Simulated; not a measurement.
# Ga18N17C, r2SCAN: a self-consistent calculation at fixed positions

Program: an electronic-structure code (development build), plane waves with its own PAW datasets. The cell is a crystal's, with a point defect. It was generated, and needn't be a real material.

## Input

Lengths are in Å, energies in eV and positions fractional. Keys for the starting density, mixing and convergence are left out.

```yaml
crystal:
  lattice:
    - [9.51406389, 0.0, 0.0]
    - [-4.75703195, 8.23942102, 0.0]
    - [0.0, 0.0, 5.12173773]
  atoms:
    - { symbol: Ga, position: [0.111111111, 0.888888889, 0.0] }
    - { symbol: Ga, position: [0.111111111, 0.222222222, 0.0] }
    - { symbol: Ga, position: [0.111111111, 0.555555556, 0.0] }
    - { symbol: Ga, position: [0.444444444, 0.888888889, 0.0] }
    - { symbol: Ga, position: [0.444444444, 0.222222222, 0.0] }
    - { symbol: Ga, position: [0.444444444, 0.555555556, 0.0] }
    - { symbol: Ga, position: [0.777777778, 0.888888889, 0.0] }
    - { symbol: Ga, position: [0.777777778, 0.222222222, 0.0] }
    - { symbol: Ga, position: [0.777777778, 0.555555556, 0.0] }
    - { symbol: Ga, position: [0.222222222, 0.777777778, 0.5] }
    - { symbol: Ga, position: [0.222222222, 0.111111111, 0.5] }
    - { symbol: Ga, position: [0.222222222, 0.444444444, 0.5] }
    - { symbol: Ga, position: [0.555555556, 0.777777778, 0.5] }
    - { symbol: Ga, position: [0.555555556, 0.111111111, 0.5] }
    - { symbol: Ga, position: [0.555555556, 0.444444444, 0.5] }
    - { symbol: Ga, position: [0.888888889, 0.777777778, 0.5] }
    - { symbol: Ga, position: [0.888888889, 0.111111111, 0.5] }
    - { symbol: Ga, position: [0.888888889, 0.444444444, 0.5] }
    - { symbol: "N", position: [0.111111111, 0.888888889, 0.379] }
    - { symbol: "N", position: [0.111111111, 0.222222222, 0.379] }
    - { symbol: "N", position: [0.111111111, 0.555555556, 0.379] }
    - { symbol: "N", position: [0.444444444, 0.888888889, 0.379] }
    - { symbol: "N", position: [0.444444444, 0.222222222, 0.379] }
    - { symbol: "N", position: [0.444444444, 0.555555556, 0.379] }
    - { symbol: "N", position: [0.777777778, 0.888888889, 0.379] }
    - { symbol: "N", position: [0.777777778, 0.222222222, 0.379] }
    - { symbol: "N", position: [0.777777778, 0.555555556, 0.379] }
    - { symbol: "N", position: [0.222222222, 0.777777778, 0.879] }
    - { symbol: "N", position: [0.222222222, 0.111111111, 0.879] }
    - { symbol: "N", position: [0.222222222, 0.444444444, 0.879] }
    - { symbol: "N", position: [0.555555556, 0.777777778, 0.879] }
    - { symbol: "N", position: [0.555555556, 0.111111111, 0.879] }
    - { symbol: "N", position: [0.555555556, 0.444444444, 0.879] }
    - { symbol: "N", position: [0.888888889, 0.777777778, 0.879] }
    - { symbol: "N", position: [0.888888889, 0.111111111, 0.879] }
    - { symbol: C, position: [0.888888889, 0.444444444, 0.879], spin: 1.0 }
kpoints:
  mp_grid: { grid: [3, 3, 4], shift: [0.0, 0.0, 0.5] }
magnetization:
  spin_polarized: true
scf:
  occupations: { method: fermi_dirac }
hamiltonian:
  pseudopotentials: { kind: paw }
  xc: r2scan
basis:
  ecutwfc: 500
```

## Result

- Free energy: -75037.8563 eV per cell, -2084.3849 eV per atom (its zero depends on the PAW datasets)
- Energy extrapolated to zero smearing: -75037.7712 eV per cell
- Valence electrons: 323
- k-points at the start of the run: 8
- Spin: collinear, with every site's spin moment under 0.01 μB

Electrons near each atom are the smooth valence density's integral over a sphere (radii in Å: Ga 1.40, N 1.02, C 1.06). The spheres may overlap, only waves up to 11 Å⁻¹ are summed, and the values aren't ionic charges.

| Atom | Electrons |
|---|---|
| Ga 1 | 13.05 |
| Ga 2 | 13.05 |
| Ga 3 | 13.10 |
| Ga 4 | 13.06 |
| Ga 5 | 13.05 |
| Ga 6 | 13.06 |
| Ga 7 | 13.06 |
| Ga 8 | 13.10 |
| Ga 9 | 13.10 |
| Ga 10 | 13.05 |
| Ga 11 | 13.06 |
| Ga 12 | 13.05 |
| Ga 13 | 13.05 |
| Ga 14 | 13.05 |
| Ga 15 | 13.05 |
| Ga 16 | 13.05 |
| Ga 17 | 13.05 |
| Ga 18 | 13.09 |
| N 19 | 5.07 |
| N 20 | 5.07 |
| N 21 | 5.06 |
| N 22 | 5.07 |
| N 23 | 5.07 |
| N 24 | 5.07 |
| N 25 | 5.07 |
| N 26 | 5.06 |
| N 27 | 5.06 |
| N 28 | 5.07 |
| N 29 | 5.07 |
| N 30 | 5.07 |
| N 31 | 5.07 |
| N 32 | 5.07 |
| N 33 | 5.07 |
| N 34 | 5.07 |
| N 35 | 5.07 |
| C 36 | 4.03 |

Long-wave Fourier components of the smooth valence density, as its integral over the cell times exp(-iG·r), in electrons:

| h k l | d, Å | Re | Im |
|---|---|---|---|
| 0 1 0 | 8.239 | 0.88 | 0.32 |
| 1 0 0 | 8.239 | -0.71 | -0.60 |
| 1 -1 0 | 8.239 | 0.88 | 0.32 |
| 0 0 1 | 5.122 | -0.67 | -0.64 |
| 1 1 0 | 4.757 | 0.47 | 0.81 |
| 1 -2 0 | 4.757 | -0.94 | 0.00 |
| 2 -1 0 | 4.757 | 0.47 | 0.81 |
| 0 1 1 | 4.350 | 0.41 | 0.84 |
| 0 1 -1 | 4.350 | 0.86 | -0.38 |
| 1 0 1 | 4.350 | -0.11 | -0.94 |
| 1 0 -1 | 4.350 | -0.94 | 0.06 |
| 1 -1 1 | 4.350 | 0.41 | 0.84 |
| 1 -1 -1 | 4.350 | 0.86 | -0.38 |
| 0 2 0 | 4.120 | -0.72 | -0.62 |

This state isn't known to be the ground state.
